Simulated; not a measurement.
# F6KTl2Br, r2SCAN: a self-consistent calculation at fixed positions

Program: an electronic-structure code (development build), plane waves with its own PAW datasets. The cell is a crystal's, with a point defect. It was generated, and needn't be a real material.

## Input

Lengths are in Å, energies in eV and positions fractional. Keys for the starting density, mixing and convergence are left out.

```yaml
crystal:
  lattice:
    - [-0.159726, 4.733719, 4.674021]
    - [4.572495, -0.167607, 4.681902]
    - [4.419705, 4.58881, -0.014818]
  atoms:
    - { symbol: F, position: [0.788584, 0.170218, 0.25319] }
    - { symbol: F, position: [0.205451, 0.757019, 0.250592] }
    - { symbol: F, position: [0.260624, 0.771085, 0.78019] }
    - { symbol: F, position: [0.789244, 0.234045, 0.729014] }
    - { symbol: F, position: [0.219567, 0.230628, 0.772056] }
    - { symbol: F, position: [0.779644, 0.757037, 0.22307] }
    - { symbol: K, position: [0.513622, 0.484946, 0.516474] }
    - { symbol: Tl, position: [0.254319, 0.246961, 0.257259] }
    - { symbol: Tl, position: [0.738697, 0.771513, 0.763437] }
    - { symbol: Br, position: [0.96749, 0.001085, 0.969447] }
kpoints:
  mp_grid: { grid: [3, 3, 4], shift: [0.0, 0.0, 0.5] }
magnetization:
  spin_polarized: false
scf:
  occupations: { method: fermi_dirac, width: 0.0629 }
  lower_state_search: "off"
hamiltonian:
  pseudopotentials: { kind: paw }
  xc: r2scan
total_charge: -1
basis:
  ecutwfc: 500
```

## Result

- Free energy: -32102.3565 eV per cell, -3210.2357 eV per atom (its zero depends on the PAW datasets)
- Energy extrapolated to zero smearing: -32102.3036 eV per cell
- Valence electrons: 85
- k-points at the start of the run: 18
- Spin: not polarised

Electrons near each atom are the smooth valence density's integral over a sphere (radii in Å: F 0.96, K 1.40, Tl 1.40, Br 1.40). The spheres may overlap, only waves up to 11 Å⁻¹ are summed, and the values aren't ionic charges.

| Atom | Electrons |
|---|---|
| F 1 | 6.67 |
| F 2 | 6.66 |
| F 3 | 6.68 |
| F 4 | 6.72 |
| F 5 | 6.67 |
| F 6 | 6.70 |
| K 7 | 7.94 |
| Tl 8 | 11.08 |
| Tl 9 | 11.09 |
| Br 10 | 6.20 |

Long-wave Fourier components of the smooth valence density, as its integral over the cell times exp(-iG·r), in electrons:

| h k l | d, Å | Re | Im |
|---|---|---|---|
| 0 1 0 | 5.514 | 5.63 | 0.10 |
| 1 0 0 | 5.502 | 3.90 | 1.40 |
| 0 0 1 | 5.277 | 0.44 | 1.49 |
| 1 1 1 | 5.255 | 3.73 | 2.40 |
| 1 0 1 | 4.737 | 4.43 | -2.80 |
| 1 1 0 | 4.685 | 4.91 | 2.11 |
| 0 1 1 | 4.568 | 6.26 | 4.01 |
| 1 -1 0 | 3.404 | 14.6 | 4.18 |
| 0 1 -1 | 3.339 | 11.8 | 3.95 |
| 2 1 1 | 3.323 | 12.2 | -5.10 |
| 1 0 -1 | 3.274 | 12.3 | 1.61 |
| 1 2 1 | 3.268 | 13.8 | -1.72 |
| 1 1 2 | 3.183 | 11.9 | -1.13 |
| 1 -1 1 | 2.902 | -3.02 | 0.86 |

This state isn't known to be the ground state.
